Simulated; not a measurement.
# Cs3F6Tl, r2SCAN: a self-consistent calculation at fixed positions

Program: an electronic-structure code (development build), plane waves with its own PAW datasets. The cell is a known structure type with other elements put in, then strained and with its atoms displaced. It was generated, and needn't be a real material.

## Input

Lengths are in Å, energies in eV and positions fractional. Keys for the starting density, mixing and convergence are left out.

```yaml
crystal:
  lattice:
    - [0.164815, 6.700665, 0.067643]
    - [6.572827, 0.164815, -0.108652]
    - [3.447274, 3.383898, -4.963073]
  atoms:
    - { symbol: Cs, position: [0.504982, 0.496922, 0.995276] }
    - { symbol: F, position: [0.212305, 0.237224, 0.557351] }
    - { symbol: F, position: [0.761471, 0.748752, 0.443878] }
    - { symbol: Cs, position: [0.700926, 0.191802, 0.522013] }
    - { symbol: Cs, position: [0.276201, 0.746668, 0.471072] }
    - { symbol: F, position: [0.012336, 0.270305, 0.018909] }
    - { symbol: F, position: [0.321664, 0.978791, 0.00321] }
    - { symbol: F, position: [0.016162, 0.696895, 0.94021] }
    - { symbol: F, position: [0.713119, 0.994517, 0.010659] }
    - { symbol: Tl, position: [0.015303, 0.005759, 0.986079] }
kpoints:
  mp_grid: { grid: [3, 4, 4], shift: [0.0, 0.0, 0.5] }
magnetization:
  spin_polarized: false
scf:
  occupations: { method: fermi_dirac, width: 0.048 }
  lower_state_search: "off"
hamiltonian:
  pseudopotentials: { kind: paw }
  xc: r2scan
basis:
  ecutwfc: 500
```

## Result

- Free energy: -33381.6991 eV per cell, -3338.1699 eV per atom (its zero depends on the PAW datasets)
- Energy extrapolated to zero smearing: -33381.6991 eV per cell
- Valence electrons: 82
- k-points at the start of the run: 24
- Spin: not polarised

Electrons near each atom are the smooth valence density's integral over a sphere (radii in Å: Cs 1.40, F 0.96, Tl 1.40). The spheres may overlap, only waves up to 11 Å⁻¹ are summed, and the values aren't ionic charges.

| Atom | Electrons |
|---|---|
| Cs 1 | 6.69 |
| F 2 | 6.74 |
| F 3 | 6.71 |
| Cs 4 | 6.72 |
| Cs 5 | 6.74 |
| F 6 | 6.83 |
| F 7 | 6.76 |
| F 8 | 6.71 |
| F 9 | 6.79 |
| Tl 10 | 11.80 |

Long-wave Fourier components of the smooth valence density, as its integral over the cell times exp(-iG·r), in electrons:

| h k l | d, Å | Re | Im |
|---|---|---|---|
| 1 0 0 | 5.597 | 12.0 | -1.55 |
| 0 1 1 | 5.553 | 15.5 | -0.51 |
| 1 0 1 | 5.488 | 16.6 | 1.38 |
| 0 1 0 | 5.386 | 16.8 | 0.86 |
| 0 0 1 | 4.940 | 17.5 | 1.88 |
| 1 1 1 | 4.809 | 8.27 | -2.38 |
| 1 -1 0 | 4.573 | 9.00 | 2.46 |
| 1 1 2 | 3.461 | -1.67 | -0.10 |
| 1 1 0 | 3.430 | 0.69 | -0.62 |
| 1 -1 -1 | 3.421 | -1.80 | -0.52 |
| 2 0 1 | 3.347 | 32.2 | 3.91 |
| 1 -1 1 | 3.295 | 2.79 | -0.04 |
| 0 2 1 | 3.282 | 31.7 | 2.63 |
| 0 1 2 | 2.983 | 0.17 | -2.32 |

This state isn't known to be the ground state.
